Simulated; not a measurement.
# PtCoF6, PBE +U: a self-consistent calculation at fixed positions

Program: an electronic-structure code (development build), plane waves with its own PAW datasets. The cell is strained, with displaced atoms. It was generated, and needn't be a real material.

## Input

Lengths are in Å, energies in eV and positions fractional. Keys for the starting density, mixing and convergence are left out.

```yaml
crystal:
  lattice:
    - [4.902697, 0.229789, 0.057395]
    - [-2.252346, 4.130886, -0.104246]
    - [-0.079827, -2.910832, 4.91847]
  atoms:
    - { symbol: Pt, position: [0.008123, 0.012163, 0.997476] }
    - { symbol: Co, position: [0.496997, 0.011721, 0.490291] }
    - { symbol: F, position: [0.240808, 0.873551, 0.709838] }
    - { symbol: F, position: [0.898441, 0.204333, 0.801418] }
    - { symbol: F, position: [0.59095, 0.497401, 0.747282] }
    - { symbol: F, position: [0.785232, 0.096107, 0.242932] }
    - { symbol: F, position: [0.157579, 0.940508, 0.250736] }
    - { symbol: F, position: [0.395607, 0.449555, 0.21715] }
kpoints:
  mp_grid: { grid: [4, 5, 4], shift: [0.5, 0.0, 0.0] }
magnetization:
  spin_polarized: true
scf:
  occupations: { method: fermi_dirac }
hamiltonian:
  pseudopotentials: { kind: paw }
  xc: pbe
  hubbard:
    projectors: all-electron-ortho-atomic
    sites: [{ species: Co, l: d, u: 5.85, j: 0.63 }]
basis:
  ecutwfc: 420
```

## Result

- Free energy: -22492.6775 eV per cell, -2811.5847 eV per atom (its zero depends on the PAW datasets)
- Energy extrapolated to zero smearing: -22492.6775 eV per cell
- Valence electrons: 77
- k-points at the start of the run: 40
- Spin: collinear
- Total spin moment of the cell: about 3.0 μB

Electrons near each atom are the smooth valence density's integral over a sphere (radii in Å: Pt 1.40, Co 1.39, F 0.96). The spheres may overlap, only waves up to 11 Å⁻¹ are summed, and the values aren't ionic charges. The spin moments are the program's own, from other spheres that don't overlap.

| Atom | Electrons | Spin moment, μB |
|---|---|---|
| Pt 1 | 17.87 | 0.03 |
| Co 2 | 16.56 | 2.54 |
| F 3 | 6.72 | 0.03 |
| F 4 | 6.74 | 0.02 |
| F 5 | 6.70 | 0.03 |
| F 6 | 6.82 | 0.01 |
| F 7 | 6.84 | 0.02 |
| F 8 | 6.74 | 0.02 |

Eigenvalues of the Hubbard occupation matrices (spin up; spin down):

- Co 2 3d: 0.98 0.99 1.00 1.00 1.00; 0.03 0.07 0.09 0.99 1.00

Long-wave Fourier components of the smooth valence density, as the integral over the cell of the density times exp(-iG·r), in electrons:

| h k l | d, Å | Re | Im |
|---|---|---|---|
| 0 0 1 | 4.865 | 1.55 | -0.95 |
| 1 0 0 | 4.230 | -0.75 | -3.03 |
| 0 1 -1 | 4.102 | -0.51 | 2.53 |
| 1 -1 0 | 3.881 | 2.62 | -1.43 |
| 1 0 -1 | 3.771 | 30.1 | 0.84 |
| 1 -1 1 | 3.612 | 30.4 | 0.82 |
| 0 1 0 | 3.604 | 29.9 | -6.49 |
| 1 0 1 | 2.818 | 19.3 | 2.37 |
| 0 1 -2 | 2.813 | 13.9 | -1.00 |
| 1 -1 -1 | 2.666 | 18.8 | 8.11 |
| 1 1 -1 | 2.548 | 8.20 | -2.87 |
| 2 -1 0 | 2.443 | -0.69 | 2.87 |
| 0 0 2 | 2.432 | -7.05 | -0.30 |
| 1 0 -2 | 2.430 | 2.67 | -1.98 |

This state isn't known to be the ground state.
